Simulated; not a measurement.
# Ir4Y2, PBE: a self-consistent calculation at fixed positions

Program: an electronic-structure code (development build), plane waves with its own PAW datasets. The cell is a known structure type with other elements put in, then strained and with its atoms displaced. It was generated, and needn't be a real material.

## Input

Lengths are in Å, energies in eV and positions fractional. Keys for the starting density, mixing and convergence are left out.

```yaml
crystal:
  lattice:
    - [0.054818, 3.896774, 3.933529]
    - [3.698156, 0.049499, 3.938848]
    - [3.67994, 3.883876, 0.067715]
  atoms:
    - { symbol: Ir, position: [0.634139, 0.621513, 0.63336] }
    - { symbol: Ir, position: [0.134506, 0.619577, 0.619702] }
    - { symbol: Ir, position: [0.627923, 0.640547, 0.106945] }
    - { symbol: Ir, position: [0.659429, 0.101964, 0.609323] }
    - { symbol: "Y", position: [0.998525, 0.022317, 0.980395] }
    - { symbol: "Y", position: [0.257268, 0.243493, 0.2465] }
kpoints:
  mp_grid: { grid: [4, 4, 4], shift: [0.5, 0.0, 0.0] }
magnetization:
  spin_polarized: false
scf:
  occupations: { method: fermi_dirac, width: 0.0927 }
  lower_state_search: "off"
hamiltonian:
  pseudopotentials: { kind: paw }
  xc: pbe
basis:
  ecutwfc: 420
```

## Result

- Free energy: -55443.0722 eV per cell, -9240.5120 eV per atom (its zero depends on the PAW datasets)
- Energy extrapolated to zero smearing: -55443.0199 eV per cell
- Valence electrons: 90
- k-points at the start of the run: 32
- Spin: not polarised

Electrons near each atom are the smooth valence density's integral over a sphere (radii in Å: Ir 1.40, Y 1.40). The spheres may overlap, only waves up to 11 Å⁻¹ are summed, and the values aren't ionic charges.

| Atom | Electrons |
|---|---|
| Ir 1 | 16.08 |
| Ir 2 | 16.09 |
| Ir 3 | 16.11 |
| Ir 4 | 16.11 |
| Y 5 | 8.96 |
| Y 6 | 8.94 |

Long-wave Fourier components of the smooth valence density, as its integral over the cell times exp(-iG·r), in electrons:

| h k l | d, Å | Re | Im |
|---|---|---|---|
| 1 1 1 | 4.460 | -10.2 | -12.4 |
| 0 1 0 | 4.385 | -9.19 | 11.8 |
| 1 0 0 | 4.373 | -9.05 | 13.1 |
| 0 0 1 | 4.357 | -10.6 | 12.3 |
| 1 1 0 | 3.901 | -0.72 | -0.81 |
| 1 0 1 | 3.865 | -3.67 | 1.14 |
| 0 1 1 | 3.661 | -2.57 | -0.84 |
| 2 1 1 | 2.768 | 9.28 | -0.22 |
| 0 1 -1 | 2.724 | 9.16 | 1.04 |
| 1 2 1 | 2.696 | 9.04 | -1.87 |
| 1 1 2 | 2.671 | 8.92 | 2.42 |
| 1 -1 0 | 2.645 | 9.26 | 4.20 |
| 1 0 -1 | 2.644 | 8.42 | -1.58 |
| 2 2 1 | 2.362 | 14.0 | -15.3 |

This state isn't known to be the ground state.
